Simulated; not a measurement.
# Hg2Os2, a composed functional: a self-consistent calculation at fixed positions

Program: an electronic-structure code (development build), plane waves with its own PAW datasets. The cell is a known structure type with other elements put in, at an estimated volume. It was generated, and needn't be a real material.

## Input

Lengths are in Å, energies in eV and positions fractional. Keys for the starting density, mixing and convergence are left out.

```yaml
crystal:
  lattice:
    - [3.79159129, 0.0, 0.0]
    - [-1.89579565, 3.28361553, 0.0]
    - [0.0, 0.0, 5.28524892]
  atoms:
    - { symbol: Hg, position: [0.3333, 0.6667, 0.25], spin: 0.0 }
    - { symbol: Hg, position: [0.6666, 0.3333, 0.75], spin: 0.0 }
    - { symbol: Os, position: [0.0, 0.0, 0.0], spin: 2.0 }
    - { symbol: Os, position: [0.0, 0.0, 0.5], spin: -2.0 }
kpoints:
  mp_grid: { grid: [6, 6, 4], shift: [0, 0, 0] }
magnetization:
  spin_polarized: true
scf:
  occupations: { method: fermi_dirac }
hamiltonian:
  pseudopotentials: { kind: paw }
  xc:
    exchange: hjs_pbesol
    correlation: pbesol
    exx: { coeff: 0.215, omega: 0.224 }
basis:
  ecutwfc: 420
```

## Result

- Free energy: -49961.4670 eV per cell, -12490.3667 eV per atom (its zero depends on the PAW datasets)
- Energy extrapolated to zero smearing: -49961.4114 eV per cell
- Valence electrons: 72
- k-points at the start of the run: 47
- Spin: collinear
- Total spin moment of the cell: about -2.9 μB

Electrons near each atom are the smooth valence density's integral over a sphere (radii in Å: Hg 1.40, Os 1.40). The spheres may overlap, only waves up to 11 Å⁻¹ are summed, and the values aren't ionic charges. The spin moments are the program's own, from other spheres that don't overlap.

| Atom | Electrons | Spin moment, μB |
|---|---|---|
| Hg 1 | 19.25 | -0.10 |
| Hg 2 | 19.25 | -0.10 |
| Os 3 | 15.22 | -1.13 |
| Os 4 | 15.22 | -1.13 |

Long-wave Fourier components of the smooth valence density, as its integral over the cell times exp(-iG·r), in electrons:

| h k l | d, Å | Re | Im |
|---|---|---|---|
| 0 1 0 | 3.284 | 6.44 | 0.00 |
| 1 0 0 | 3.284 | 6.43 | 0.00 |
| 1 -1 0 | 3.284 | 6.43 | 0.00 |
| 0 1 1 | 2.789 | 20.2 | 0.00 |
| 0 1 -1 | 2.789 | -20.2 | 0.00 |
| 1 0 1 | 2.789 | -20.2 | -0.01 |
| 1 0 -1 | 2.789 | 20.2 | 0.01 |
| 1 -1 1 | 2.789 | 20.2 | 0.01 |
| 1 -1 -1 | 2.789 | -20.2 | -0.01 |
| 0 0 2 | 2.643 | -6.50 | 0.00 |
| 0 1 2 | 2.059 | 18.8 | 0.00 |
| 0 1 -2 | 2.059 | 18.8 | 0.00 |
| 1 0 2 | 2.059 | 18.8 | 0.00 |
| 1 0 -2 | 2.059 | 18.8 | 0.00 |

This state isn't known to be the ground state.
